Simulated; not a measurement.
# Pb8Au4, r2SCAN: a self-consistent calculation at fixed positions

Program: an electronic-structure code (development build), plane waves with its own PAW datasets. The cell is strained, with displaced atoms. It was generated, and needn't be a real material.

## Input

Lengths are in Å, energies in eV and positions fractional. Keys for the starting density, mixing and convergence are left out.

```yaml
crystal:
  lattice:
    - [0.003639, 7.549465, 5.725023]
    - [3.739379, -3.764011, 2.850983]
    - [3.753185, 3.772734, -2.857566]
  atoms:
    - { symbol: Pb, position: [0.343366, 0.874569, 0.511646] }
    - { symbol: Pb, position: [0.828718, 0.307064, 0.988132] }
    - { symbol: Pb, position: [0.104985, 0.273332, 0.433273] }
    - { symbol: Pb, position: [0.600018, 0.729264, 0.886668] }
    - { symbol: Pb, position: [0.168889, 0.666297, 0.99051] }
    - { symbol: Pb, position: [0.667656, 0.162836, 0.4923] }
    - { symbol: Pb, position: [0.434834, 0.241175, 0.093385] }
    - { symbol: Pb, position: [0.929883, 0.787262, 0.604094] }
    - { symbol: Au, position: [0.111691, 0.096972, 0.886721] }
    - { symbol: Au, position: [0.628425, 0.614412, 0.369103] }
    - { symbol: Au, position: [0.388634, 0.369802, 0.621626] }
    - { symbol: Au, position: [0.864435, 0.860621, 0.165581] }
kpoints:
  mp_grid: { grid: [2, 3, 3], shift: [0.0, 0.0, 0.0] }
magnetization:
  spin_polarized: false
scf:
  occupations: { method: fermi_dirac, width: 0.0152 }
  lower_state_search: "off"
hamiltonian:
  pseudopotentials: { kind: paw }
  xc: r2scan
basis:
  ecutwfc: 500
```

## Result

- Free energy: -148021.1549 eV per cell, -12335.0962 eV per atom (its zero depends on the PAW datasets)
- Energy extrapolated to zero smearing: -148021.1528 eV per cell
- Valence electrons: 188
- k-points at the start of the run: 10
- Spin: not polarised

Electrons near each atom are the smooth valence density's integral over a sphere (radii in Å: Pb 1.40, Au 1.40). The spheres may overlap, only waves up to 11 Å⁻¹ are summed, and the values aren't ionic charges.

| Atom | Electrons |
|---|---|
| Pb 1 | 11.98 |
| Pb 2 | 11.95 |
| Pb 3 | 11.94 |
| Pb 4 | 11.97 |
| Pb 5 | 11.93 |
| Pb 6 | 12.00 |
| Pb 7 | 11.96 |
| Pb 8 | 12.00 |
| Au 9 | 17.86 |
| Au 10 | 17.90 |
| Au 11 | 17.87 |
| Au 12 | 17.88 |

Long-wave Fourier components of the smooth valence density, as its integral over the cell times exp(-iG·r), in electrons:

| h k l | d, Å | Re | Im |
|---|---|---|---|
| 1 0 0 | 9.122 | -2.13 | 3.94 |
| 0 0 1 | 5.793 | -3.68 | 1.14 |
| 0 1 0 | 5.777 | 4.82 | -0.68 |
| 1 0 1 | 5.322 | 43.9 | 2.56 |
| 1 -1 0 | 5.310 | 44.1 | -6.70 |
| 1 -1 1 | 4.599 | -4.30 | -0.98 |
| 2 0 0 | 4.561 | 1.49 | -3.93 |
| 0 1 -1 | 4.551 | -0.17 | 0.29 |
| 1 0 -1 | 4.549 | 0.50 | -0.16 |
| 1 1 0 | 4.541 | 3.02 | 3.44 |
| 2 0 1 | 3.927 | 0.15 | 2.44 |
| 2 -1 0 | 3.922 | -1.81 | 9.22 |
| 2 -1 1 | 3.772 | 18.9 | -4.52 |
| 0 1 1 | 3.746 | 14.6 | 2.97 |

This state isn't known to be the ground state.
